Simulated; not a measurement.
# Ba2Au4S4, r2SCAN: a self-consistent calculation at fixed positions

Program: an electronic-structure code (development build), plane waves with its own PAW datasets. The cell is a known structure type with other elements put in, at an estimated volume, with no exact symmetry. It was generated, and needn't be a real material.

## Input

Lengths are in Å, energies in eV and positions fractional. Keys for the starting density, mixing and convergence are left out.

```yaml
crystal:
  lattice:
    - [0.02266059, 6.64393055, 0.00554347]
    - [6.59146848, 0.02266059, -0.00504668]
    - [3.31211475, 3.32774856, -6.6521468]
  atoms:
    - { symbol: Ba, position: [0.37333, 0.625678, 0.76014] }
    - { symbol: Ba, position: [0.600166, 0.376154, 0.262853] }
    - { symbol: Au, position: [0.992311, 0.484449, 0.506055] }
    - { symbol: Au, position: [0.499622, 0.995086, 0.996259] }
    - { symbol: Au, position: [0.004168, 0.010403, 0.495764] }
    - { symbol: Au, position: [0.99426, 0.996387, 0.993266] }
    - { symbol: S, position: [0.121274, 0.379628, 0.251811] }
    - { symbol: S, position: [0.386326, 0.140077, 0.720352] }
    - { symbol: S, position: [0.871229, 0.620936, 0.753213] }
    - { symbol: S, position: [0.624778, 0.85917, 0.262279] }
kpoints:
  mp_grid: { grid: [3, 3, 3], shift: [0.0, 0.0, 0.0] }
magnetization:
  spin_polarized: false
scf:
  occupations: { method: methfessel_paxton, width: 0.1214 }
  lower_state_search: "off"
hamiltonian:
  pseudopotentials: { kind: paw }
  xc: r2scan
basis:
  ecutwfc: 500
```

## Result

- Free energy: -68216.5261 eV per cell, -6821.6526 eV per atom (its zero depends on the PAW datasets)
- Energy extrapolated to zero smearing: -68216.5261 eV per cell
- Valence electrons: 120
- k-points at the start of the run: 14
- Spin: not polarised

Electrons near each atom are the smooth valence density's integral over a sphere (radii in Å: Ba 1.40, Au 1.40, S 1.32). The spheres may overlap, only waves up to 11 Å⁻¹ are summed, and the values aren't ionic charges.

| Atom | Electrons |
|---|---|
| Ba 1 | 7.29 |
| Ba 2 | 7.30 |
| Au 3 | 17.92 |
| Au 4 | 17.75 |
| Au 5 | 17.88 |
| Au 6 | 17.79 |
| S 7 | 5.53 |
| S 8 | 5.33 |
| S 9 | 5.38 |
| S 10 | 5.36 |

Long-wave Fourier components of the smooth valence density, as its integral over the cell times exp(-iG·r), in electrons:

| h k l | d, Å | Re | Im |
|---|---|---|---|
| 0 0 1 | 6.652 | -1.46 | 1.24 |
| 1 0 0 | 5.948 | 22.3 | 0.46 |
| 1 0 1 | 5.940 | -23.3 | 0.91 |
| 0 1 1 | 5.910 | 23.2 | 4.91 |
| 0 1 0 | 5.903 | 22.4 | -1.72 |
| 1 1 1 | 4.695 | 0.82 | 3.30 |
| 1 -1 0 | 4.663 | 1.20 | 2.01 |
| 1 1 0 | 3.836 | -4.73 | -2.13 |
| 1 1 2 | 3.836 | 4.70 | 0.51 |
| 1 -1 -1 | 3.823 | -4.90 | 1.94 |
| 1 -1 1 | 3.814 | 4.63 | -1.26 |
| 1 0 -1 | 3.692 | -32.1 | -0.61 |
| 1 0 2 | 3.686 | 32.7 | 0.86 |
| 0 1 2 | 3.682 | 33.0 | 0.23 |

This state isn't known to be the ground state.
